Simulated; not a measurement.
# SnMnPd2, PBE: a self-consistent calculation at fixed positions

Program: an electronic-structure code (development build), plane waves with its own PAW datasets. The cell matches entry 1539374 of the Crystallography Open Database, at 0.973 times its volume per atom.

## Input

Lengths are in Å, energies in eV and positions fractional. Keys for the starting density, mixing and convergence are left out.

```yaml
crystal:
  lattice:
    - [0.0, 3.162216, 3.162216]
    - [3.162216, 0.0, 3.162216]
    - [3.162216, 3.162216, 0.0]
  atoms:
    - { symbol: Sn, position: [0.5, 0.5, 0.5] }
    - { symbol: Mn, position: [0.0, 0.0, 0.0] }
    - { symbol: Pd, position: [0.25, 0.25, 0.25] }
    - { symbol: Pd, position: [0.75, 0.75, 0.75] }
kpoints:
  mp_grid: { grid: [5, 5, 5], shift: [0.0, 0.0, 0.0] }
magnetization:
  spin_polarized: false
scf:
  occupations: { method: fermi_dirac }
  lower_state_search: "off"
hamiltonian:
  pseudopotentials: { kind: paw }
  xc: pbe
basis:
  ecutwfc: 420
```

## Result

- Free energy: -23868.4849 eV per cell, -5967.1212 eV per atom (its zero depends on the PAW datasets)
- Energy extrapolated to zero smearing: -23868.3352 eV per cell
- Valence electrons: 65
- k-points at the start of the run: 10
- Spin: not polarised

Electrons near each atom are the smooth valence density's integral over a sphere (radii in Å: Sn 1.40, Mn 1.40, Pd 1.40). The spheres may overlap, only waves up to 11 Å⁻¹ are summed, and the values aren't ionic charges.

| Atom | Electrons |
|---|---|
| Sn 1 | 12.41 |
| Mn 2 | 14.32 |
| Pd 3 | 17.41 |
| Pd 4 | 17.41 |

Long-wave Fourier components of the smooth valence density, as its integral over the cell times exp(-iG·r), in electrons:

| h k l | d, Å | Re | Im |
|---|---|---|---|
| 0 0 1 | 3.651 | 2.11 | 0.00 |
| 0 1 0 | 3.651 | 2.11 | 0.00 |
| 1 0 0 | 3.651 | 2.11 | 0.00 |
| 1 1 1 | 3.651 | 2.11 | 0.00 |
| 0 1 1 | 3.162 | -5.05 | 0.00 |
| 1 0 1 | 3.162 | -5.05 | 0.00 |
| 1 1 0 | 3.162 | -5.05 | 0.00 |
| 0 1 -1 | 2.236 | 31.6 | 0.00 |
| 1 0 -1 | 2.236 | 31.6 | 0.00 |
| 1 1 2 | 2.236 | 31.6 | 0.00 |
| 1 -1 0 | 2.236 | 31.6 | 0.00 |
| 1 2 1 | 2.236 | 31.6 | 0.00 |
| 2 1 1 | 2.236 | 31.6 | 0.00 |
| 1 1 -1 | 1.907 | 2.25 | 0.00 |

This state isn't known to be the ground state.
